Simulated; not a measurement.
# KNi2In9, a composed functional: a self-consistent calculation at fixed positions

Program: an electronic-structure code (development build), plane waves with its own PAW datasets. The cell matches entry 4301695 of the Crystallography Open Database, at 1.035 times its volume per atom.

## Input

Lengths are in Å, energies in eV and positions fractional. Keys for the starting density, mixing and convergence are left out.

```yaml
crystal:
  lattice:
    - [4.446006, 7.700706, 0.0]
    - [-4.446006, 7.700706, 0.0]
    - [0.0, 0.0, 4.286452]
  atoms:
    - { symbol: K, position: [0.0, 0.0, 0.0] }
    - { symbol: Ni, position: [0.3333, 0.3334, 0.0] }
    - { symbol: Ni, position: [0.6666, 0.6667, 0.0] }
    - { symbol: In, position: [0.20837, 0.20837, 0.5] }
    - { symbol: In, position: [0.79163, 0.41674, 0.5] }
    - { symbol: In, position: [0.58326, 0.20837, 0.5] }
    - { symbol: In, position: [0.79163, 0.79163, 0.5] }
    - { symbol: In, position: [0.20837, 0.58326, 0.5] }
    - { symbol: In, position: [0.41674, 0.79163, 0.5] }
    - { symbol: In, position: [0.0, 0.5, 0.0] }
    - { symbol: In, position: [0.5, 0.5, 0.0] }
    - { symbol: In, position: [0.5, 0.0, 0.0] }
kpoints:
  mp_grid: { grid: [3, 3, 4], shift: [0.0, 0.0, 0.5] }
magnetization:
  spin_polarized: false
scf:
  occupations: { method: fermi_dirac }
  lower_state_search: "off"
hamiltonian:
  pseudopotentials: { kind: paw }
  xc: { exchange: { pbe: 0.8, rpw86: 0.2 }, correlation: lyp }
basis:
  ecutwfc: 420
```

## Result

- Free energy: -63670.6824 eV per cell, -5305.8902 eV per atom (its zero depends on the PAW datasets)
- Energy extrapolated to zero smearing: -63670.5966 eV per cell
- Valence electrons: 162
- k-points at the start of the run: 8
- Spin: not polarised

Electrons near each atom are the smooth valence density's integral over a sphere (radii in Å: K 1.40, Ni 1.38, In 1.40). The spheres may overlap, only waves up to 11 Å⁻¹ are summed, and the values aren't ionic charges.

| Atom | Electrons |
|---|---|
| K 1 | 7.82 |
| Ni 2 | 17.66 |
| Ni 3 | 17.66 |
| In 4 | 11.47 |
| In 5 | 11.47 |
| In 6 | 11.47 |
| In 7 | 11.47 |
| In 8 | 11.47 |
| In 9 | 11.47 |
| In 10 | 11.58 |
| In 11 | 11.58 |
| In 12 | 11.58 |

Long-wave Fourier components of the smooth valence density, as its integral over the cell times exp(-iG·r), in electrons:

| h k l | d, Å | Re | Im |
|---|---|---|---|
| 0 1 0 | 7.701 | -29.2 | 0.01 |
| 1 0 0 | 7.701 | -29.2 | -0.01 |
| 1 1 0 | 7.701 | -29.2 | 0.00 |
| 1 -1 0 | 4.446 | 20.0 | 0.02 |
| 1 2 0 | 4.446 | 20.0 | -0.01 |
| 2 1 0 | 4.446 | 20.0 | 0.01 |
| 0 0 1 | 4.287 | 8.49 | 0.00 |
| 0 2 0 | 3.850 | -4.29 | 0.01 |
| 2 0 0 | 3.850 | -4.29 | -0.01 |
| 2 2 0 | 3.850 | -4.31 | 0.00 |
| 0 1 1 | 3.745 | -11.8 | 0.00 |
| 0 1 -1 | 3.745 | -11.8 | 0.00 |
| 1 0 1 | 3.745 | -11.8 | 0.00 |
| 1 0 -1 | 3.745 | -11.8 | 0.00 |

This state isn't known to be the ground state.
